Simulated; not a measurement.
# Na2Ge2Al2, a composed functional: a self-consistent calculation at fixed positions

Program: an electronic-structure code (development build), plane waves with its own PAW datasets. The cell is strained, with displaced atoms. It was generated, and needn't be a real material.

## Input

Lengths are in Å, energies in eV and positions fractional. Keys for the starting density, mixing and convergence are left out.

```yaml
crystal:
  lattice:
    - [4.128554, 0.077704, -0.015999]
    - [0.077704, 4.153505, 0.084249]
    - [-0.028536, 0.150269, 7.32311]
  atoms:
    - { symbol: Na, position: [0.181243, 0.200542, 0.680981] }
    - { symbol: Na, position: [0.681718, 0.662177, 0.375893] }
    - { symbol: Ge, position: [0.240525, 0.225998, 0.181115] }
    - { symbol: Ge, position: [0.771457, 0.757156, 0.822612] }
    - { symbol: Al, position: [0.813614, 0.227268, 0.024924] }
    - { symbol: Al, position: [0.19156, 0.728393, 0.998549] }
kpoints:
  mp_grid: { grid: [4, 4, 3], shift: [0.5, 0.0, 0.5] }
magnetization:
  spin_polarized: false
scf:
  occupations: { method: fermi_dirac }
  lower_state_search: "off"
hamiltonian:
  pseudopotentials: { kind: paw }
  xc: { exchange: { rpbe: 0.46, slater: 0.54 }, correlation: pbe }
basis:
  ecutwfc: 420
```

## Result

- Free energy: -12448.2653 eV per cell, -2074.7109 eV per atom (its zero depends on the PAW datasets)
- Energy extrapolated to zero smearing: -12448.2477 eV per cell
- Valence electrons: 52
- k-points at the start of the run: 24
- Spin: not polarised

Electrons near each atom are the smooth valence density's integral over a sphere (radii in Å: Na 1.40, Ge 1.40, Al 1.40). The spheres may overlap, only waves up to 11 Å⁻¹ are summed, and the values aren't ionic charges.

| Atom | Electrons |
|---|---|
| Na 1 | 8.34 |
| Na 2 | 8.25 |
| Ge 3 | 13.37 |
| Ge 4 | 13.29 |
| Al 5 | 2.61 |
| Al 6 | 2.55 |

Long-wave Fourier components of the smooth valence density, as the integral over the cell of the density times exp(-iG·r), in electrons:

| h k l | d, Å | Re | Im |
|---|---|---|---|
| 0 0 1 | 7.318 | 6.36 | 1.25 |
| 0 1 0 | 4.149 | 0.65 | -0.63 |
| 1 0 0 | 4.126 | 3.23 | -0.10 |
| 0 1 1 | 3.674 | -6.55 | 2.38 |
| 0 0 2 | 3.659 | -16.4 | 1.78 |
| 1 0 -1 | 3.608 | 11.3 | -7.20 |
| 1 0 1 | 3.581 | -6.22 | 3.72 |
| 0 1 -1 | 3.547 | 11.6 | -4.73 |
| 1 1 0 | 2.982 | -26.7 | -10.2 |
| 1 -1 0 | 2.872 | 31.1 | -1.60 |
| 0 1 2 | 2.802 | -27.1 | -1.29 |
| 1 1 1 | 2.784 | -5.85 | 3.83 |
| 1 0 -2 | 2.750 | 21.8 | 8.36 |
| 1 1 -1 | 2.740 | 0.36 | 7.33 |

This state isn't known to be the ground state.
